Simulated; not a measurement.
# Sr2Pd6O8, r2SCAN: a self-consistent calculation at fixed positions

Program: an electronic-structure code (development build), plane waves with its own PAW datasets. The cell is a slab in vacuum. It was generated, and needn't be a real material.

## Input

Lengths are in Å, energies in eV and positions fractional. Keys for the starting density, mixing and convergence are left out.

```yaml
crystal:
  lattice:
    - [5.85965, 0.0, 0.0]
    - [0.16714, -8.524058, 0.0]
    - [0.0, 0.0, 14.566348]
  atoms:
    - { symbol: Sr, position: [0.020698, 0.695286, 0.173216] }
    - { symbol: Sr, position: [0.525614, 0.187363, 0.170136] }
    - { symbol: Pd, position: [0.232836, 0.475316, 0.028823] }
    - { symbol: Pd, position: [0.51741, 0.798354, 0.105203] }
    - { symbol: Pd, position: [0.753115, 0.444041, 0.039204] }
    - { symbol: Pd, position: [0.462683, 0.566064, 0.245812] }
    - { symbol: Pd, position: [0.975153, 0.337793, 0.248134] }
    - { symbol: Pd, position: [0.012024, 0.061424, 0.109392] }
    - { symbol: O, position: [0.244784, 0.200531, 0.037732] }
    - { symbol: O, position: [0.254184, 0.691783, 0.031935] }
    - { symbol: O, position: [0.722146, 0.928505, 0.177104] }
    - { symbol: O, position: [0.752991, 0.452803, 0.178949] }
    - { symbol: O, position: [0.773574, 0.714791, 0.024946] }
    - { symbol: O, position: [0.734161, 0.200415, 0.025534] }
    - { symbol: O, position: [0.217851, 0.44996, 0.179502] }
    - { symbol: O, position: [0.253134, 0.923786, 0.173814] }
kpoints:
  mp_grid: { grid: [3, 2, 1], shift: [0.5, 0.5, 0.0] }
magnetization:
  spin_polarized: false
scf:
  occupations: { method: fermi_dirac, width: 0.019 }
  lower_state_search: "off"
hamiltonian:
  pseudopotentials: { kind: paw }
  xc: r2scan
basis:
  ecutwfc: 500
```

## Result

- Free energy: -53558.5886 eV per cell, -3347.4118 eV per atom (its zero depends on the PAW datasets)
- Energy extrapolated to zero smearing: -53558.5772 eV per cell
- Valence electrons: 176
- k-points at the start of the run: 3
- Spin: not polarised

Electrons near each atom are the smooth valence density's integral over a sphere (radii in Å: Sr 1.40, Pd 1.40, O 0.95). The spheres may overlap, only waves up to 11 Å⁻¹ are summed, and the values aren't ionic charges.

| Atom | Electrons |
|---|---|
| Sr 1 | 8.19 |
| Sr 2 | 8.09 |
| Pd 3 | 17.27 |
| Pd 4 | 17.43 |
| Pd 5 | 17.10 |
| Pd 6 | 17.22 |
| Pd 7 | 17.42 |
| Pd 8 | 17.08 |
| O 9 | 5.44 |
| O 10 | 5.61 |
| O 11 | 5.60 |
| O 12 | 5.67 |
| O 13 | 5.46 |
| O 14 | 5.45 |
| O 15 | 5.65 |
| O 16 | 5.59 |

Long-wave Fourier components of the smooth valence density, as its integral over the cell times exp(-iG·r), in electrons:

| h k l | d, Å | Re | Im |
|---|---|---|---|
| 0 0 1 | 14.566 | 106 | -107 |
| 0 1 0 | 8.524 | -35.9 | -4.23 |
| 0 1 1 | 7.357 | -17.3 | 18.5 |
| 0 1 -1 | 7.357 | -13.3 | -17.6 |
| 0 0 2 | 7.283 | 2.26 | -88.0 |
| 1 0 0 | 5.859 | 2.82 | -0.44 |
| 0 1 2 | 5.537 | 6.16 | -3.99 |
| 0 1 -2 | 5.537 | -6.21 | 6.93 |
| 1 0 1 | 5.435 | 1.44 | -0.89 |
| 1 0 -1 | 5.435 | 2.16 | 1.61 |
| 1 1 0 | 4.873 | 11.9 | -22.0 |
| 0 0 3 | 4.855 | -8.31 | -20.4 |
| 1 -1 0 | 4.785 | -0.25 | 28.8 |
| 1 1 1 | 4.621 | -14.3 | -17.3 |

This state isn't known to be the ground state.
